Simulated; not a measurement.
# ReNiO6Sn2, a composed functional: a self-consistent calculation at fixed positions

Program: an electronic-structure code (development build), plane waves with its own PAW datasets. The cell is a known structure type with other elements put in, at an estimated volume. It was generated, and needn't be a real material.

## Input

Lengths are in Å, energies in eV and positions fractional. Keys for the starting density, mixing and convergence are left out.

```yaml
crystal:
  lattice:
    - [0.0, 5.370989, 0.0]
    - [5.370989, 0.0, 0.0]
    - [2.685494, 2.685494, -3.834573]
  atoms:
    - { symbol: Re, position: [0.5, 0.5, 0.0] }
    - { symbol: Ni, position: [0.0, 0.0, 0.0] }
    - { symbol: O, position: [0.2277, 0.2861, 0.0] }
    - { symbol: O, position: [0.2861, 0.7723, 0.0] }
    - { symbol: O, position: [0.7723, 0.7139, 0.0] }
    - { symbol: O, position: [0.7139, 0.2277, 0.0] }
    - { symbol: O, position: [0.2571, 0.2571, 0.4858] }
    - { symbol: O, position: [0.7429, 0.7429, 0.5142] }
    - { symbol: Sn, position: [0.75, 0.25, 0.5] }
    - { symbol: Sn, position: [0.25, 0.75, 0.5] }
kpoints:
  mp_grid: { grid: [4, 4, 5], shift: [0.0, 0.0, 0.5] }
magnetization:
  spin_polarized: false
scf:
  occupations: { method: fermi_dirac, width: 0.111 }
  lower_state_search: "off"
hamiltonian:
  pseudopotentials: { kind: paw }
  xc: { exchange: { pbe: 0.8, b88: 0.2 }, correlation: pbe }
basis:
  ecutwfc: 420
```

## Result

- Free energy: -32174.0964 eV per cell, -3217.4096 eV per atom (its zero depends on the PAW datasets)
- Energy extrapolated to zero smearing: -32173.9610 eV per cell
- Valence electrons: 97
- k-points at the start of the run: 42
- Spin: not polarised

Electrons near each atom are the smooth valence density's integral over a sphere (radii in Å: Re 1.40, Ni 1.38, O 0.95, Sn 1.40). The spheres may overlap, only waves up to 11 Å⁻¹ are summed, and the values aren't ionic charges.

| Atom | Electrons |
|---|---|
| Re 1 | 15.44 |
| Ni 2 | 18.34 |
| O 3 | 5.78 |
| O 4 | 5.78 |
| O 5 | 5.78 |
| O 6 | 5.78 |
| O 7 | 5.77 |
| O 8 | 5.77 |
| Sn 9 | 11.99 |
| Sn 10 | 11.99 |

Long-wave Fourier components of the smooth valence density, as its integral over the cell times exp(-iG·r), in electrons:

| h k l | d, Å | Re | Im |
|---|---|---|---|
| 0 1 0 | 4.399 | 3.31 | 0.00 |
| 0 1 1 | 4.399 | 3.31 | 0.00 |
| 1 0 0 | 4.399 | 3.31 | 0.00 |
| 1 0 1 | 4.399 | 3.31 | 0.00 |
| 0 0 1 | 3.835 | 15.7 | 0.00 |
| 1 -1 0 | 3.798 | 14.9 | 0.00 |
| 1 1 1 | 3.798 | 14.9 | 0.00 |
| 1 1 2 | 2.698 | 25.9 | 0.00 |
| 1 1 0 | 2.698 | 25.9 | 0.00 |
| 1 -1 1 | 2.698 | 25.9 | 0.00 |
| 1 -1 -1 | 2.698 | 25.9 | 0.00 |
| 0 2 1 | 2.686 | 27.5 | 0.00 |
| 2 0 1 | 2.686 | 27.5 | 0.00 |
| 0 1 2 | 2.308 | 6.24 | 0.00 |

This state isn't known to be the ground state.
